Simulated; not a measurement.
# O12Ba4Mn4, PBE +U: a self-consistent calculation at fixed positions

Program: an electronic-structure code (development build), plane waves with its own PAW datasets. The cell matches entry 4002228 of the Crystallography Open Database, at 0.974 times its volume per atom.

## Input

Lengths are in Å, energies in eV and positions fractional. Keys for the starting density, mixing and convergence are left out.

```yaml
crystal:
  lattice:
    - [5.65007281, 0.0, 4.77338011]
    - [-2.82503641, 4.89311117, 0.0]
    - [5.65007281, 0.0, -4.77338011]
  atoms:
    - { symbol: O, position: [0.19975, 0.299, 0.94975] }
    - { symbol: O, position: [0.69975, 0.299, 0.44975] }
    - { symbol: O, position: [0.30025, 0.1495, 0.55025] }
    - { symbol: O, position: [0.80025, 0.1495, 0.05025] }
    - { symbol: O, position: [0.4755, 0.8505, 0.2255] }
    - { symbol: O, position: [0.9755, 0.8505, 0.7255] }
    - { symbol: O, position: [0.30025, 0.701, 0.55025] }
    - { symbol: O, position: [0.80025, 0.701, 0.05025] }
    - { symbol: O, position: [0.19975, 0.8505, 0.94975] }
    - { symbol: O, position: [0.69975, 0.8505, 0.44975] }
    - { symbol: O, position: [0.0245, 0.1495, 0.2745] }
    - { symbol: O, position: [0.5245, 0.1495, 0.7745] }
    - { symbol: Ba, position: [0.04165, 0.6667, 0.29165] }
    - { symbol: Ba, position: [0.54165, 0.6667, 0.79165] }
    - { symbol: Ba, position: [0.4583, 0.3333, 0.2083] }
    - { symbol: Ba, position: [0.9583, 0.3333, 0.7083] }
    - { symbol: Mn, position: [0.0, 0.0, 0.0] }
    - { symbol: Mn, position: [0.5, 0.0, 0.5] }
    - { symbol: Mn, position: [0.25, 0.0, 0.75] }
    - { symbol: Mn, position: [0.75, 0.0, 0.25] }
kpoints:
  mp_grid: { grid: [3, 4, 3], shift: [0.0, 0.5, 0.0] }
magnetization:
  spin_polarized: true
scf:
  occupations: { method: fermi_dirac }
hamiltonian:
  pseudopotentials: { kind: paw }
  xc: pbe
  hubbard:
    projectors: atomic
    sites: [{ species: Mn, l: d, u: 6.73, j: 0.55 }]
basis:
  ecutwfc: 420
```

## Result

- Free energy: -46200.8058 eV per cell, -2310.0403 eV per atom (its zero depends on the PAW datasets)
- Energy extrapolated to zero smearing: -46200.8058 eV per cell
- Valence electrons: 172
- k-points at the start of the run: 18 (the crystal's symmetry wasn't imposed)
- Spin: collinear
- Total spin moment of the cell: about 0.0 μB

Electrons near each atom are the smooth valence density's integral over a sphere (radii in Å: O 0.95, Ba 1.40, Mn 1.40). The spheres may overlap, only waves up to 11 Å⁻¹ are summed, and the values aren't ionic charges. The spin moments are the program's own, from other spheres that don't overlap.

| Atom | Electrons | Spin moment, μB |
|---|---|---|
| O 1 | 5.72 | 0.00 |
| O 2 | 5.72 | 0.00 |
| O 3 | 5.72 | 0.00 |
| O 4 | 5.72 | 0.00 |
| O 5 | 5.72 | 0.00 |
| O 6 | 5.72 | 0.00 |
| O 7 | 5.72 | 0.00 |
| O 8 | 5.72 | 0.00 |
| O 9 | 5.72 | 0.00 |
| O 10 | 5.72 | 0.00 |
| O 11 | 5.72 | 0.00 |
| O 12 | 5.72 | 0.00 |
| Ba 13 | 7.37 | 0.00 |
| Ba 14 | 7.37 | 0.00 |
| Ba 15 | 7.37 | 0.00 |
| Ba 16 | 7.37 | 0.00 |
| Mn 17 | 16.27 | -2.60 |
| Mn 18 | 16.27 | -2.60 |
| Mn 19 | 16.27 | 2.60 |
| Mn 20 | 16.27 | 2.60 |

Long-wave Fourier components of the smooth valence density, as its integral over the cell times exp(-iG·r), in electrons:

| h k l | d, Å | Re | Im |
|---|---|---|---|
| 0 1 0 | 4.893 | 56.9 | 0.00 |
| 1 -1 1 | 4.893 | 56.9 | 0.00 |
| 1 0 1 | 4.893 | 56.9 | 0.00 |
| 1 1 -1 | 3.417 | -1.92 | 0.00 |
| 1 -1 -1 | 3.417 | 1.92 | 0.00 |
| 2 -1 0 | 3.417 | -1.92 | 0.00 |
| 0 1 -2 | 3.417 | 1.92 | 0.00 |
| 2 0 0 | 3.417 | 1.92 | 0.00 |
| 0 0 2 | 3.417 | -1.92 | 0.00 |
| 1 -2 1 | 2.825 | 35.9 | 0.00 |
| 1 1 1 | 2.825 | 35.9 | 0.00 |
| 2 -1 2 | 2.825 | 35.9 | 0.01 |
| 0 2 0 | 2.447 | 9.50 | 0.00 |
| 2 -2 2 | 2.447 | 9.51 | 0.00 |

This state isn't known to be the ground state.
